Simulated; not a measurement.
# CH4, a composed functional: a self-consistent calculation at fixed positions

Program: an electronic-structure code (development build), plane waves with its own PAW datasets. The system is an isolated atom, molecule or cluster in a periodic box.

## Input

Lengths are in Å, energies in eV and positions fractional. Keys for the starting density, mixing and convergence are left out.

```yaml
crystal:
  lattice:
    - [12.048732, 0.0, 0.0]
    - [0.0, 12.356268, 0.0]
    - [0.0, 0.0, 12.203025]
  atoms:
    - { symbol: C, position: [0.486830446, 0.498043222, 0.513784797] }
    - { symbol: H, position: [0.524159772, 0.488662987, 0.431597352] }
    - { symbol: H, position: [0.438427633, 0.57375534, 0.525711056] }
    - { symbol: H, position: [0.562875725, 0.510366017, 0.568402648] }
    - { symbol: H, position: [0.437124275, 0.42624466, 0.533812143] }
kpoints:
  mp_grid: { grid: [1, 1, 1], shift: [0.0, 0.0, 0.0] }
magnetization:
  spin_polarized: false
scf:
  occupations: { method: gaussian, width: 0.0712 }
  lower_state_search: "off"
hamiltonian:
  pseudopotentials: { kind: paw }
  xc: { exchange: { rpw86: 0.36, pbe: 0.64 }, correlation: pbe }
basis:
  ecutwfc: 420
```

## Result

- Free energy: -317.2489 eV per cell, -63.4498 eV per atom (its zero depends on the PAW datasets)
- Energy extrapolated to zero smearing: -317.2489 eV per cell
- Valence electrons: 8
- k-points at the start of the run: 1
- Spin: not polarised

Electrons near each atom are the smooth valence density's integral over a sphere (radii in Å: C 1.06, H 0.66). The spheres may overlap, only waves up to 11 Å⁻¹ are summed, and the values aren't ionic charges.

| Atom | Electrons |
|---|---|
| C 1 | 4.49 |
| H 2 | 0.85 |
| H 3 | 0.85 |
| H 4 | 0.81 |
| H 5 | 0.86 |

Long-wave Fourier components of the smooth valence density, as its integral over the cell times exp(-iG·r), in electrons:

| h k l | d, Å | Re | Im |
|---|---|---|---|
| 0 1 0 | 12.356 | -7.57 | -0.05 |
| 0 0 1 | 12.203 | -7.54 | 0.69 |
| 1 0 0 | 12.049 | -7.52 | -0.54 |
| 0 1 1 | 8.682 | 7.11 | -0.59 |
| 0 1 -1 | 8.682 | 7.15 | 0.69 |
| 1 1 0 | 8.626 | 7.11 | 0.52 |
| 1 -1 0 | 8.626 | 7.14 | 0.41 |
| 1 0 1 | 8.574 | 7.15 | -0.07 |
| 1 0 -1 | 8.574 | 7.03 | 1.18 |
| 1 1 1 | 7.044 | -6.73 | 0.04 |
| 1 1 -1 | 7.044 | -6.68 | -1.08 |
| 1 -1 1 | 7.044 | -6.80 | 0.17 |
| 1 -1 -1 | 7.044 | -6.66 | -1.02 |
| 0 2 0 | 6.178 | 6.42 | 0.10 |

This state isn't known to be the ground state.
